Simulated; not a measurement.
# Sr2F2Bi2S4, r2SCAN: a self-consistent calculation at fixed positions

Program: an electronic-structure code (development build), plane waves with its own PAW datasets. The cell is a slab in vacuum. It was generated, and needn't be a real material.

## Input

Lengths are in Å, energies in eV and positions fractional. Keys for the starting density, mixing and convergence are left out.

```yaml
crystal:
  lattice:
    - [4.057575, 0.0, 0.0]
    - [0.423586, -14.299985, 0.0]
    - [0.0, 0.0, 11.312752]
  atoms:
    - { symbol: Sr, position: [0.307378, 0.11685, 0.277515] }
    - { symbol: Sr, position: [0.716346, 0.915279, 0.073127] }
    - { symbol: F, position: [0.786872, 0.008917, 0.298332] }
    - { symbol: F, position: [0.213408, 0.001349, 0.091082] }
    - { symbol: Bi, position: [0.200734, 0.64265, 0.276816] }
    - { symbol: Bi, position: [0.720983, 0.376771, 0.105366] }
    - { symbol: S, position: [0.193826, 0.386658, 0.267491] }
    - { symbol: S, position: [0.703781, 0.634862, 0.08964] }
    - { symbol: S, position: [0.31954, 0.816024, 0.292124] }
    - { symbol: S, position: [0.779922, 0.180855, 0.088731] }
kpoints:
  mp_grid: { grid: [5, 2, 1], shift: [0.5, 0.0, 0.0] }
magnetization:
  spin_polarized: false
scf:
  occupations: { method: fermi_dirac }
  lower_state_search: "off"
hamiltonian:
  pseudopotentials: { kind: paw }
  xc: r2scan
basis:
  ecutwfc: 500
```

## Result

- Free energy: -37182.9043 eV per cell, -3718.2904 eV per atom (its zero depends on the PAW datasets)
- Energy extrapolated to zero smearing: -37182.9012 eV per cell
- Valence electrons: 88
- k-points at the start of the run: 6
- Spin: not polarised

Electrons near each atom are the smooth valence density's integral over a sphere (radii in Å: Sr 1.40, F 0.96, Bi 1.40, S 1.32). The spheres may overlap, only waves up to 11 Å⁻¹ are summed, and the values aren't ionic charges.

| Atom | Electrons |
|---|---|
| Sr 1 | 7.94 |
| Sr 2 | 7.94 |
| F 3 | 6.69 |
| F 4 | 6.73 |
| Bi 5 | 12.60 |
| Bi 6 | 12.57 |
| S 7 | 5.14 |
| S 8 | 5.05 |
| S 9 | 5.16 |
| S 10 | 5.16 |

Long-wave Fourier components of the smooth valence density, as the integral over the cell of the density times exp(-iG·r), in electrons:

| h k l | d, Å | Re | Im |
|---|---|---|---|
| 0 1 0 | 14.300 | 6.28 | -0.15 |
| 0 0 1 | 11.313 | 26.8 | -63.7 |
| 0 1 1 | 8.872 | 3.24 | -9.42 |
| 0 1 -1 | 8.872 | 0.36 | -3.12 |
| 0 2 0 | 7.150 | 8.83 | -1.92 |
| 0 2 1 | 6.044 | -0.74 | 4.13 |
| 0 2 -1 | 6.044 | 10.5 | 14.8 |
| 0 0 2 | 5.656 | -18.6 | -18.9 |
| 0 1 2 | 5.260 | -6.30 | -3.23 |
| 0 1 -2 | 5.260 | 10.5 | -6.03 |
| 0 3 0 | 4.767 | 23.6 | -4.66 |
| 0 2 2 | 4.436 | 13.1 | 8.82 |
| 0 2 -2 | 4.436 | -10.2 | 16.3 |
| 0 3 1 | 4.393 | 1.74 | -13.7 |

This state isn't known to be the ground state.
